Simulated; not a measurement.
# CuScO2, PBE with spin-orbit coupling: a self-consistent calculation at fixed positions

Program: an electronic-structure code (development build), plane waves with its own PAW datasets. The cell is a known structure type with other elements put in, then strained and with its atoms displaced. It was generated, and needn't be a real material.

## Input

Lengths are in Å, energies in eV and positions fractional. Keys for the starting density, mixing and convergence are left out.

```yaml
crystal:
  lattice:
    - [1.710494, 2.966837, -0.049674]
    - [-1.712911, 2.968232, -0.070262]
    - [0.03283, -2.086071, 5.339932]
  atoms:
    - { symbol: Cu, position: [0.006285, 0.01088, 0.006097], spin: 1, spin_axis: [0.00573, -0.36387, 0.93143] }
    - { symbol: Sc, position: [0.531355, 0.488406, 0.503875] }
    - { symbol: O, position: [0.100774, 0.106079, 0.318571] }
    - { symbol: O, position: [0.890202, 0.899636, 0.696134] }
kpoints:
  mp_grid: { grid: [6, 6, 4], shift: [0.5, 0.0, 0.0] }
magnetization:
  noncollinear: true
  spin_orbit: true
scf:
  occupations: { method: fermi_dirac }
hamiltonian:
  pseudopotentials: { kind: paw_fr }
  xc: pbe
basis:
  ecutwfc: 420
```

## Result

- Free energy: -9899.8638 eV per cell, -2474.9660 eV per atom (its zero depends on the PAW datasets)
- Energy extrapolated to zero smearing: -9899.8638 eV per cell
- Valence electrons: 42
- k-points at the start of the run: 144
- Spin: spinor wavefunctions, with every site's spin moment under 0.01 μB

Electrons near each atom are the smooth valence density's integral over a sphere (radii in Å: Cu 1.40, Sc 1.40, O 0.95). The spheres may overlap, only waves up to 11 Å⁻¹ are summed, and the values aren't ionic charges.

| Atom | Electrons |
|---|---|
| Cu 1 | 20.12 |
| Sc 2 | 9.69 |
| O 3 | 5.83 |
| O 4 | 5.85 |

Long-wave Fourier components of the smooth valence density, as its integral over the cell times exp(-iG·r), in electrons:

| h k l | d, Å | Re | Im |
|---|---|---|---|
| 0 0 1 | 5.296 | 4.30 | -0.25 |
| 1 1 -1 | 2.937 | 15.3 | 0.03 |
| 1 0 0 | 2.909 | 15.3 | 0.84 |
| 0 1 0 | 2.899 | 15.2 | -1.55 |
| 0 1 -1 | 2.807 | 22.1 | 0.22 |
| 1 0 -1 | 2.786 | 22.1 | -0.85 |
| 1 1 0 | 2.742 | 21.7 | -2.19 |
| 0 0 2 | 2.648 | 13.5 | -0.79 |
| 1 1 -2 | 2.424 | 11.6 | -1.48 |
| 1 0 1 | 2.365 | 11.2 | -2.00 |
| 0 1 1 | 2.342 | 11.3 | -0.70 |
| 0 1 -2 | 2.202 | 0.77 | -0.97 |
| 1 0 -2 | 2.178 | 0.86 | 0.30 |
| 1 1 1 | 2.126 | 0.85 | -0.86 |

This state isn't known to be the ground state.
